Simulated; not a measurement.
# Sr8Ag8As8, r2SCAN: a self-consistent calculation at fixed positions

Program: an electronic-structure code (development build), plane waves with its own PAW datasets. The cell is a slab in vacuum. It was generated, and needn't be a real material.

## Input

Lengths are in Å, energies in eV and positions fractional. Keys for the starting density, mixing and convergence are left out.

```yaml
crystal:
  lattice:
    - [4.471945, 0.0, 0.0]
    - [-2.266605, 3.891379, 0.0]
    - [0.0, 0.0, 43.184656]
  atoms:
    - { symbol: Sr, position: [0.00064, 0.02601, 0.073529] }
    - { symbol: Sr, position: [0.01575, 0.94681, 0.269134] }
    - { symbol: Sr, position: [0.994939, 0.979865, 0.467701] }
    - { symbol: Sr, position: [0.049799, 0.985589, 0.659931] }
    - { symbol: Sr, position: [0.003071, 0.028581, 0.169663] }
    - { symbol: Sr, position: [0.028973, 0.995435, 0.364486] }
    - { symbol: Sr, position: [0.974073, 0.970989, 0.571421] }
    - { symbol: Sr, position: [0.028039, 0.980717, 0.762666] }
    - { symbol: Ag, position: [0.344191, 0.678152, 0.02056] }
    - { symbol: Ag, position: [0.317142, 0.670332, 0.221822] }
    - { symbol: Ag, position: [0.34156, 0.659734, 0.423496] }
    - { symbol: Ag, position: [0.360881, 0.718895, 0.616812] }
    - { symbol: Ag, position: [0.648969, 0.305193, 0.123936] }
    - { symbol: Ag, position: [0.700689, 0.358274, 0.321643] }
    - { symbol: Ag, position: [0.68357, 0.324032, 0.515317] }
    - { symbol: Ag, position: [0.635393, 0.271978, 0.713774] }
    - { symbol: As, position: [0.328959, 0.630922, 0.124511] }
    - { symbol: As, position: [0.317012, 0.651732, 0.324776] }
    - { symbol: As, position: [0.358909, 0.663814, 0.518685] }
    - { symbol: As, position: [0.375684, 0.67965, 0.711615] }
    - { symbol: As, position: [0.700428, 0.356534, 0.025687] }
    - { symbol: As, position: [0.695294, 0.355101, 0.229469] }
    - { symbol: As, position: [0.683663, 0.30709, 0.41612] }
    - { symbol: As, position: [0.641084, 0.358297, 0.614341] }
kpoints:
  mp_grid: { grid: [5, 5, 1], shift: [0.0, 0.0, 0.0] }
magnetization:
  spin_polarized: false
scf:
  occupations: { method: fermi_dirac }
  lower_state_search: "off"
hamiltonian:
  pseudopotentials: { kind: paw }
  xc: r2scan
basis:
  ecutwfc: 500
```

## Result

- Free energy: -128206.2703 eV per cell, -5341.9279 eV per atom (its zero depends on the PAW datasets)
- Energy extrapolated to zero smearing: -128206.1933 eV per cell
- Valence electrons: 352
- k-points at the start of the run: 13
- Spin: not polarised

Electrons near each atom are the smooth valence density's integral over a sphere (radii in Å: Sr 1.40, Ag 1.40, As 1.40). The spheres may overlap, only waves up to 11 Å⁻¹ are summed, and the values aren't ionic charges.

| Atom | Electrons |
|---|---|
| Sr 1 | 8.00 |
| Sr 2 | 8.06 |
| Sr 3 | 8.01 |
| Sr 4 | 8.05 |
| Sr 5 | 8.02 |
| Sr 6 | 8.05 |
| Sr 7 | 8.04 |
| Sr 8 | 7.95 |
| Ag 9 | 18.07 |
| Ag 10 | 18.21 |
| Ag 11 | 18.19 |
| Ag 12 | 18.28 |
| Ag 13 | 18.23 |
| Ag 14 | 18.25 |
| Ag 15 | 18.19 |
| Ag 16 | 18.27 |
| As 17 | 14.22 |
| As 18 | 14.28 |
| As 19 | 14.16 |
| As 20 | 14.25 |
| As 21 | 14.03 |
| As 22 | 14.23 |
| As 23 | 14.14 |
| As 24 | 14.32 |

Long-wave Fourier components of the smooth valence density, as its integral over the cell times exp(-iG·r), in electrons:

| h k l | d, Å | Re | Im |
|---|---|---|---|
| 0 0 1 | 43.185 | -66.0 | -59.7 |
| 0 0 2 | 21.592 | -3.72 | -69.3 |
| 0 0 3 | 14.395 | 32.3 | -32.1 |
| 0 0 4 | 10.796 | 16.4 | -1.20 |
| 0 0 5 | 8.637 | -4.63 | -5.32 |
| 0 0 6 | 7.197 | 1.87 | -17.5 |
| 0 0 7 | 6.169 | 23.6 | -22.7 |
| 0 0 8 | 5.398 | 41.3 | 9.09 |
| 0 0 9 | 4.798 | 16.2 | 0.79 |
| 0 0 10 | 4.319 | 40.5 | -157 |
| 0 0 11 | 3.926 | -63.6 | 40.5 |
| 0 1 0 | 3.891 | -52.2 | 3.40 |
| 1 -1 0 | 3.891 | -62.2 | -0.44 |
| 0 1 1 | 3.876 | 2.50 | 21.5 |

This state isn't known to be the ground state.
